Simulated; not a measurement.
# AgCd, r2SCAN: a self-consistent calculation at fixed positions

Program: an electronic-structure code (development build), plane waves with its own PAW datasets. The cell matches entry 9008796 of the Crystallography Open Database, at 0.994 times its volume per atom.

## Input

Lengths are in Å, energies in eV and positions fractional. Keys for the starting density, mixing and convergence are left out.

```yaml
crystal:
  lattice:
    - [3.322726, 0.0, 0.0]
    - [0.0, 3.322726, 0.0]
    - [0.0, 0.0, 3.322726]
  atoms:
    - { symbol: Ag, position: [0.0, 0.0, 0.0] }
    - { symbol: Cd, position: [0.5, 0.5, 0.5] }
kpoints:
  mp_grid: { grid: [5, 5, 5], shift: [0.0, 0.0, 0.0] }
magnetization:
  spin_polarized: false
scf:
  occupations: { method: fermi_dirac }
  lower_state_search: "off"
hamiltonian:
  pseudopotentials: { kind: paw }
  xc: r2scan
basis:
  ecutwfc: 500
```

## Result

- Free energy: -15872.2797 eV per cell, -7936.1399 eV per atom (its zero depends on the PAW datasets)
- Energy extrapolated to zero smearing: -15872.2725 eV per cell
- Valence electrons: 39
- k-points at the start of the run: 10
- Spin: not polarised

Electrons near each atom are the smooth valence density's integral over a sphere (radii in Å: Ag 1.40, Cd 1.40). The spheres may overlap, only waves up to 11 Å⁻¹ are summed, and the values aren't ionic charges.

| Atom | Electrons |
|---|---|
| Ag 1 | 18.13 |
| Cd 2 | 18.81 |

Long-wave Fourier components of the smooth valence density, as its integral over the cell times exp(-iG·r), in electrons:

| h k l | d, Å | Re | Im |
|---|---|---|---|
| 0 0 1 | 3.323 | -0.81 | 0.00 |
| 0 1 0 | 3.323 | -0.81 | 0.00 |
| 1 0 0 | 3.323 | -0.81 | 0.00 |
| 0 1 1 | 2.349 | 21.2 | 0.00 |
| 0 1 -1 | 2.349 | 21.2 | 0.00 |
| 1 0 1 | 2.349 | 21.2 | 0.00 |
| 1 0 -1 | 2.349 | 21.2 | 0.00 |
| 1 1 0 | 2.349 | 21.2 | 0.00 |
| 1 -1 0 | 2.349 | 21.2 | 0.00 |
| 1 1 1 | 1.918 | -0.88 | 0.00 |
| 1 1 -1 | 1.918 | -0.88 | 0.00 |
| 1 -1 1 | 1.918 | -0.88 | 0.00 |
| 1 -1 -1 | 1.918 | -0.88 | 0.00 |
| 0 0 2 | 1.661 | 13.3 | 0.00 |

This state isn't known to be the ground state.
